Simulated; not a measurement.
# SmPt3, a composed functional: a self-consistent calculation at fixed positions

Program: an electronic-structure code (development build), plane waves with its own PAW datasets. The cell matches entry 2310230 of the Crystallography Open Database, at 1.013 times its volume per atom.

## Input

Lengths are in Å, energies in eV and positions fractional. Keys for the starting density, mixing and convergence are left out.

```yaml
crystal:
  lattice:
    - [4.081002, 0.0, 0.0]
    - [0.0, 4.081002, 0.0]
    - [0.0, 0.0, 4.081002]
  atoms:
    - { symbol: Sm, position: [0.0, 0.0, 0.0] }
    - { symbol: Pt, position: [0.0, 0.5, 0.5] }
    - { symbol: Pt, position: [0.5, 0.0, 0.5] }
    - { symbol: Pt, position: [0.5, 0.5, 0.0] }
kpoints:
  mp_grid: { grid: [3, 3, 3], shift: [0, 0, 0] }
magnetization:
  spin_polarized: false
scf:
  occupations: { method: fermi_dirac }
hamiltonian:
  pseudopotentials: { kind: paw }
  xc: { preset: r2scan0, exx: 0.112 }
basis:
  ecutwfc: 500
```

## Result

The hybrid ran on the mesh above. Its free energy and density were then corrected to a 5×5×5 mesh, by adding the change that an r2SCAN run showed between the two meshes.

- Free energy: -45860.3439 eV per cell, -11465.0860 eV per atom (its zero depends on the PAW datasets)
- Valence electrons: 70
- Spin: not polarised

Electrons near each atom are the smooth valence density's integral over a sphere (radii in Å: Sm 1.40, Pt 1.40). The spheres may overlap, only waves up to 11 Å⁻¹ are summed, and the values aren't ionic charges.

| Atom | Electrons |
|---|---|
| Sm 1 | 13.98 |
| Pt 2 | 17.10 |
| Pt 3 | 17.10 |
| Pt 4 | 17.10 |

Long-wave Fourier components of the smooth valence density, as its integral over the cell times exp(-iG·r), in electrons:

| h k l | d, Å | Re | Im |
|---|---|---|---|
| 0 0 1 | 4.081 | -2.48 | 0.00 |
| 0 1 0 | 4.081 | -2.50 | 0.00 |
| 1 0 0 | 4.081 | -2.48 | 0.00 |
| 0 1 1 | 2.886 | -2.19 | 0.00 |
| 0 1 -1 | 2.886 | -2.19 | 0.00 |
| 1 0 1 | 2.886 | -2.19 | 0.00 |
| 1 0 -1 | 2.886 | -2.19 | 0.00 |
| 1 1 0 | 2.886 | -2.20 | 0.00 |
| 1 -1 0 | 2.886 | -2.20 | 0.00 |
| 1 1 1 | 2.356 | 31.2 | 0.00 |
| 1 1 -1 | 2.356 | 31.2 | 0.00 |
| 1 -1 1 | 2.356 | 31.2 | 0.00 |
| 1 -1 -1 | 2.356 | 31.2 | 0.00 |
| 0 0 2 | 2.041 | 25.1 | 0.00 |

This state isn't known to be the ground state.
